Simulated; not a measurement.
# Ni4Ti2Ga2, PBEsol +U with spin-orbit coupling: a self-consistent calculation at fixed positions

Program: an electronic-structure code (development build), plane waves with its own PAW datasets. The cell matches entry 1522461 of the Crystallography Open Database, at 1.019 times its volume per atom.

## Input

Lengths are in Å, energies in eV and positions fractional. Keys for the starting density, mixing and convergence are left out.

```yaml
crystal:
  lattice:
    - [2.958427, 5.916854, 2.958427]
    - [2.958427, 0.0, 2.958427]
    - [-2.958427, 0.0, 2.958427]
  atoms:
    - { symbol: Ni, position: [0.25, 0.25, 0.0], spin: 2, spin_axis: [-0.70711, 0.0, 0.70711] }
    - { symbol: Ni, position: [0.75, 0.25, 0.5], spin: 2, spin_axis: [-0.70711, 0.0, 0.70711] }
    - { symbol: Ni, position: [0.25, 0.75, 0.5], spin: 2, spin_axis: [-0.70711, 0.0, 0.70711] }
    - { symbol: Ni, position: [0.75, 0.75, 0.0], spin: 2, spin_axis: [-0.70711, 0.0, 0.70711] }
    - { symbol: Ti, position: [0.0, 0.5, 0.5], spin: 1, spin_axis: [-0.70711, 0.0, 0.70711] }
    - { symbol: Ti, position: [0.5, 0.5, 0.0], spin: 1, spin_axis: [-0.70711, 0.0, 0.70711] }
    - { symbol: Ga, position: [0.0, 0.0, 0.0] }
    - { symbol: Ga, position: [0.5, 0.0, 0.5] }
kpoints:
  mp_grid: { grid: [3, 5, 4], shift: [0.0, 0.5, 0.0] }
magnetization:
  noncollinear: true
  spin_orbit: true
scf:
  occupations: { method: fermi_dirac, width: 0.0261 }
hamiltonian:
  pseudopotentials: { kind: paw_fr }
  xc: pbesol
  hubbard:
    projectors: all-electron-ortho-atomic
    sites:
      - { species: Ni, l: d, u_eff: 2.57 }
      - { species: Ti, l: d, u_eff: 1.17 }
basis:
  ecutwfc: 420
```

## Result

- Free energy: -35652.7130 eV per cell, -4456.5891 eV per atom (its zero depends on the PAW datasets)
- Energy extrapolated to zero smearing: -35652.7049 eV per cell
- Valence electrons: 122
- k-points at the start of the run: 24
- Spin: spinor wavefunctions
- Total spin moment of the cell: about (-0.1, 0.0, 0.1) μB

Electrons near each atom are the smooth valence density's integral over a sphere (radii in Å: Ni 1.38, Ti 1.40, Ga 1.40). The spheres may overlap, only waves up to 11 Å⁻¹ are summed, and the values aren't ionic charges. The spin moments are the program's own, under a smooth weight round each atom that overlaps its neighbours', so an atom can show some of a neighbour's spin and they needn't add up to the total.

| Atom | Electrons | Spin moment (x, y, z), μB |
|---|---|---|
| Ni 1 | 17.98 | -0.01, 0.00, 0.01 |
| Ni 2 | 17.98 | -0.01, 0.00, 0.01 |
| Ni 3 | 17.98 | -0.01, 0.00, 0.01 |
| Ni 4 | 17.98 | -0.01, 0.00, 0.01 |
| Ti 5 | 11.09 | -0.01, 0.00, 0.01 |
| Ti 6 | 11.09 | -0.01, 0.00, 0.01 |
| Ga 7 | 12.56 | 0.00, 0.00, 0.00 |
| Ga 8 | 12.56 | 0.00, 0.00, 0.00 |

Eigenvalues of the Hubbard occupation matrices (spin and orbital together):

- Ni 1 3d: 0.88 0.88 0.89 0.89 0.89 0.89 0.90 0.91 0.91 0.91
- Ni 2 3d: 0.88 0.88 0.89 0.89 0.89 0.89 0.90 0.91 0.91 0.91
- Ni 3 3d: 0.88 0.88 0.89 0.89 0.89 0.89 0.90 0.91 0.91 0.91
- Ni 4 3d: 0.88 0.88 0.89 0.89 0.89 0.89 0.90 0.91 0.91 0.91
- Ti 5 3d: 0.19 0.19 0.19 0.19 0.34 0.34 0.35 0.35 0.36 0.36
- Ti 6 3d: 0.19 0.19 0.19 0.19 0.34 0.34 0.35 0.35 0.36 0.36

Long-wave Fourier components of the smooth valence density, as its integral over the cell times exp(-iG·r), in electrons:

| h k l | d, Å | Re | Im |
|---|---|---|---|
| 1 0 1 | 3.416 | 3.48 | 0.00 |
| 0 1 0 | 3.416 | 3.49 | 0.00 |
| 1 0 -1 | 3.416 | 3.48 | 0.00 |
| 2 1 0 | 3.416 | 3.48 | 0.00 |
| 1 1 1 | 2.958 | -22.0 | 0.00 |
| 1 1 -1 | 2.958 | -22.0 | 0.00 |
| 2 0 0 | 2.958 | -22.0 | 0.00 |
| 0 0 2 | 2.092 | 67.8 | 0.00 |
| 1 -1 1 | 2.092 | 67.8 | 0.00 |
| 1 -1 -1 | 2.092 | 67.8 | 0.00 |
| 2 2 0 | 2.092 | 67.8 | 0.00 |
| 3 1 1 | 2.092 | 67.8 | 0.00 |
| 3 1 -1 | 2.092 | 67.8 | 0.00 |
| 0 1 2 | 1.784 | 4.46 | 0.00 |

This state isn't known to be the ground state.
